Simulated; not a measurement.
# GaO2Cu, a composed functional: a self-consistent calculation at fixed positions

Program: an electronic-structure code (development build), plane waves with its own PAW datasets. The cell is strained, with displaced atoms. It was generated, and needn't be a real material.

## Input

Lengths are in Å, energies in eV and positions fractional. Keys for the starting density, mixing and convergence are left out.

```yaml
crystal:
  lattice:
    - [0.801602, -1.418793, -2.661769]
    - [0.060015, 1.544314, -2.599677]
    - [5.11198, 1.459538, 2.548234]
  atoms:
    - { symbol: Ga, position: [0.524685, 0.498286, 0.502293] }
    - { symbol: O, position: [0.131844, 0.08942, 0.324585] }
    - { symbol: O, position: [0.88925, 0.891013, 0.665628] }
    - { symbol: Cu, position: [0.978564, 0.012026, 0.012599], spin: 1.0 }
kpoints:
  mp_grid: { grid: [4, 4, 2], shift: [0, 0, 0] }
magnetization:
  spin_polarized: true
scf:
  occupations: { method: fermi_dirac }
hamiltonian:
  pseudopotentials: { kind: paw }
  xc: { exchange: pbesol, correlation: pbesol, exx: { coeff: 0.109 } }
basis:
  ecutwfc: 420
```

## Result

The hybrid ran on the mesh above. Its free energy and density were then corrected to a 7×7×3 mesh, by adding the change that a PBEsol run showed between the two meshes.

- Free energy: -11464.7943 eV per cell, -2866.1986 eV per atom (its zero depends on the PAW datasets)
- Valence electrons: 44
- k-points at the start of the run: 20
- Spin: collinear, with every site's spin moment under 0.01 μB

Electrons near each atom are the smooth valence density's integral over a sphere (radii in Å: Ga 1.40, O 0.95, Cu 1.40). The spheres may overlap, only waves up to 11 Å⁻¹ are summed, and the values aren't ionic charges.

| Atom | Electrons |
|---|---|
| Ga 1 | 12.78 |
| O 2 | 5.78 |
| O 3 | 5.74 |
| Cu 4 | 18.95 |

Long-wave Fourier components of the smooth valence density, as the integral over the cell of the density times exp(-iG·r), in electrons:

| h k l | d, Å | Re | Im |
|---|---|---|---|
| 0 0 1 | 5.656 | 0.69 | -1.39 |
| 0 0 2 | 2.828 | 18.1 | -2.79 |
| 1 0 0 | 2.652 | 11.2 | 2.74 |
| 1 1 -1 | 2.623 | 11.5 | 2.73 |
| 0 1 0 | 2.591 | 11.7 | -0.70 |
| 1 0 -1 | 2.576 | 23.4 | 1.49 |
| 1 1 0 | 2.558 | 23.0 | -0.40 |
| 0 1 -1 | 2.467 | 22.1 | 0.28 |
| 1 0 1 | 2.258 | 13.3 | -0.37 |
| 0 1 1 | 2.258 | 13.6 | -2.54 |
| 1 1 -2 | 2.233 | 13.2 | 2.22 |
| 1 0 -2 | 2.124 | -2.11 | 5.19 |
| 1 1 1 | 2.119 | -1.46 | 0.75 |
| 0 1 -2 | 2.032 | -1.27 | 0.68 |

This state isn't known to be the ground state.
